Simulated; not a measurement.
# Si3Pt9Li3, r2SCAN: a self-consistent calculation at fixed positions

Program: an electronic-structure code (development build), plane waves with its own PAW datasets. The cell is a known structure type with other elements put in, at an estimated volume. It was generated, and needn't be a real material.

## Input

Lengths are in Å, energies in eV and positions fractional. Keys for the starting density, mixing and convergence are left out.

```yaml
crystal:
  lattice:
    - [4.89521, 8.478751, 0.0]
    - [-4.89521, 8.478751, 0.0]
    - [0.0, 0.0, 2.934158]
  atoms:
    - { symbol: Si, position: [0.0, 0.0, 0.5] }
    - { symbol: Si, position: [0.3333, 0.3334, 0.0] }
    - { symbol: Si, position: [0.6667, 0.6666, 0.0] }
    - { symbol: Pt, position: [0.5169, 0.3212, 0.5] }
    - { symbol: Pt, position: [0.3212, 0.1619, 0.5] }
    - { symbol: Pt, position: [0.1619, 0.5169, 0.5] }
    - { symbol: Pt, position: [0.8381, 0.6788, 0.5] }
    - { symbol: Pt, position: [0.4831, 0.8381, 0.5] }
    - { symbol: Pt, position: [0.6788, 0.4831, 0.5] }
    - { symbol: Li, position: [0.3314, 0.6686, 0.0] }
    - { symbol: Li, position: [0.6686, 0.0, 0.0] }
    - { symbol: Li, position: [0.0, 0.3314, 0.0] }
    - { symbol: Pt, position: [0.8221, 0.1779, 0.0] }
    - { symbol: Pt, position: [0.1779, 0.0, 0.0] }
    - { symbol: Pt, position: [0.0, 0.8221, 0.0] }
kpoints:
  mp_grid: { grid: [2, 2, 6], shift: [0.0, 0.0, 0.5] }
magnetization:
  spin_polarized: false
scf:
  occupations: { method: fermi_dirac, width: 0.0243 }
  lower_state_search: "off"
hamiltonian:
  pseudopotentials: { kind: paw }
  xc: r2scan
basis:
  ecutwfc: 500
```

## Result

- Free energy: -115372.3640 eV per cell, -7691.4909 eV per atom (its zero depends on the PAW datasets)
- Energy extrapolated to zero smearing: -115372.3604 eV per cell
- Valence electrons: 183
- k-points at the start of the run: 9
- Spin: not polarised

Electrons near each atom are the smooth valence density's integral over a sphere (radii in Å: Si 1.40, Pt 1.40, Li 1.40). The spheres may overlap, only waves up to 11 Å⁻¹ are summed, and the values aren't ionic charges.

| Atom | Electrons |
|---|---|
| Si 1 | 4.90 |
| Si 2 | 4.93 |
| Si 3 | 4.93 |
| Pt 4 | 17.18 |
| Pt 5 | 17.18 |
| Pt 6 | 17.18 |
| Pt 7 | 17.18 |
| Pt 8 | 17.18 |
| Pt 9 | 17.18 |
| Li 10 | 2.50 |
| Li 11 | 2.50 |
| Li 12 | 2.50 |
| Pt 13 | 17.18 |
| Pt 14 | 17.18 |
| Pt 15 | 17.18 |

Long-wave Fourier components of the smooth valence density, as its integral over the cell times exp(-iG·r), in electrons:

| h k l | d, Å | Re | Im |
|---|---|---|---|
| 0 1 0 | 8.479 | 1.29 | 0.00 |
| 1 0 0 | 8.479 | 1.29 | 0.00 |
| 1 1 0 | 8.479 | 1.29 | 0.00 |
| 1 2 0 | 4.895 | 15.5 | -38.1 |
| 1 -1 0 | 4.895 | 15.5 | -38.1 |
| 2 1 0 | 4.895 | 15.5 | 38.1 |
| 0 2 0 | 4.239 | -5.94 | 0.00 |
| 2 0 0 | 4.239 | -5.95 | 0.00 |
| 2 2 0 | 4.239 | -5.95 | 0.00 |
| 1 -2 0 | 3.205 | 4.16 | -1.06 |
| 1 3 0 | 3.205 | 4.16 | -1.06 |
| 2 3 0 | 3.205 | 4.17 | -1.06 |
| 2 -1 0 | 3.205 | 4.17 | -1.06 |
| 3 1 0 | 3.205 | 4.17 | 1.06 |

This state isn't known to be the ground state.
